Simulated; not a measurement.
# Hg2Mn4O8, PBEsol: a self-consistent calculation at fixed positions

Program: an electronic-structure code (development build), plane waves with its own PAW datasets. The cell is a known structure type with other elements put in, then strained and with its atoms displaced. It was generated, and needn't be a real material.

## Input

Lengths are in Å, energies in eV and positions fractional. Keys for the starting density, mixing and convergence are left out.

```yaml
crystal:
  lattice:
    - [-0.030939, 6.119833, 0.037978]
    - [6.194133, -0.030939, -0.065953]
    - [3.134824, 3.013797, -4.839636]
  atoms:
    - { symbol: Hg, position: [0.030288, 0.007476, 0.962061] }
    - { symbol: Hg, position: [0.800118, 0.23019, 0.472685] }
    - { symbol: Mn, position: [0.932047, 0.674366, 0.708259] }
    - { symbol: Mn, position: [0.3688, 0.614548, 0.230711] }
    - { symbol: Mn, position: [0.326556, 0.571052, 0.820066] }
    - { symbol: Mn, position: [0.474019, 0.102821, 0.226121] }
    - { symbol: O, position: [0.60863, 0.476664, 0.169257] }
    - { symbol: O, position: [0.117972, 0.434141, 0.721421] }
    - { symbol: O, position: [0.153592, 0.42683, 0.241641] }
    - { symbol: O, position: [0.083517, 0.838254, 0.766047] }
    - { symbol: O, position: [0.158377, 0.896484, 0.258733] }
    - { symbol: O, position: [0.644816, 0.38444, 0.741166] }
    - { symbol: O, position: [0.611928, 0.863664, 0.216632] }
    - { symbol: O, position: [0.640947, 0.863067, 0.723227] }
kpoints:
  mp_grid: { grid: [4, 4, 4], shift: [0.0, 0.5, 0.5] }
magnetization:
  spin_polarized: false
scf:
  occupations: { method: fermi_dirac }
  lower_state_search: "off"
hamiltonian:
  pseudopotentials: { kind: paw }
  xc: pbesol
basis:
  ecutwfc: 420
```

## Result

- Free energy: -47282.1527 eV per cell, -3377.2966 eV per atom (its zero depends on the PAW datasets)
- Energy extrapolated to zero smearing: -47281.7664 eV per cell
- Valence electrons: 148
- k-points at the start of the run: 32
- Spin: not polarised

Electrons near each atom are the smooth valence density's integral over a sphere (radii in Å: Hg 1.40, Mn 1.40, O 0.95). The spheres may overlap, only waves up to 11 Å⁻¹ are summed, and the values aren't ionic charges.

| Atom | Electrons |
|---|---|
| Hg 1 | 18.80 |
| Hg 2 | 19.02 |
| Mn 3 | 15.51 |
| Mn 4 | 15.77 |
| Mn 5 | 14.28 |
| Mn 6 | 14.67 |
| O 7 | 5.63 |
| O 8 | 5.60 |
| O 9 | 5.79 |
| O 10 | 5.79 |
| O 11 | 5.51 |
| O 12 | 5.44 |
| O 13 | 5.65 |
| O 14 | 5.60 |

Long-wave Fourier components of the smooth valence density, as its integral over the cell times exp(-iG·r), in electrons:

| h k l | d, Å | Re | Im |
|---|---|---|---|
| 0 1 1 | 5.264 | -7.07 | 1.25 |
| 1 0 0 | 5.197 | 5.40 | -4.82 |
| 0 1 0 | 5.161 | -3.17 | 7.56 |
| 1 0 1 | 5.139 | -7.67 | 9.07 |
| 0 0 1 | 4.824 | 7.42 | 0.36 |
| 1 -1 0 | 4.374 | -6.00 | 8.60 |
| 1 1 1 | 4.332 | -3.70 | -0.13 |
| 1 -1 -1 | 3.280 | 18.5 | -11.0 |
| 1 1 2 | 3.233 | 26.2 | 1.78 |
| 1 1 0 | 3.213 | 26.3 | 14.1 |
| 1 -1 1 | 3.202 | 32.1 | 7.29 |
| 0 2 1 | 3.096 | 23.2 | -7.14 |
| 2 0 1 | 3.060 | 20.7 | -10.9 |
| 0 1 2 | 2.880 | 28.6 | -23.1 |

This state isn't known to be the ground state.
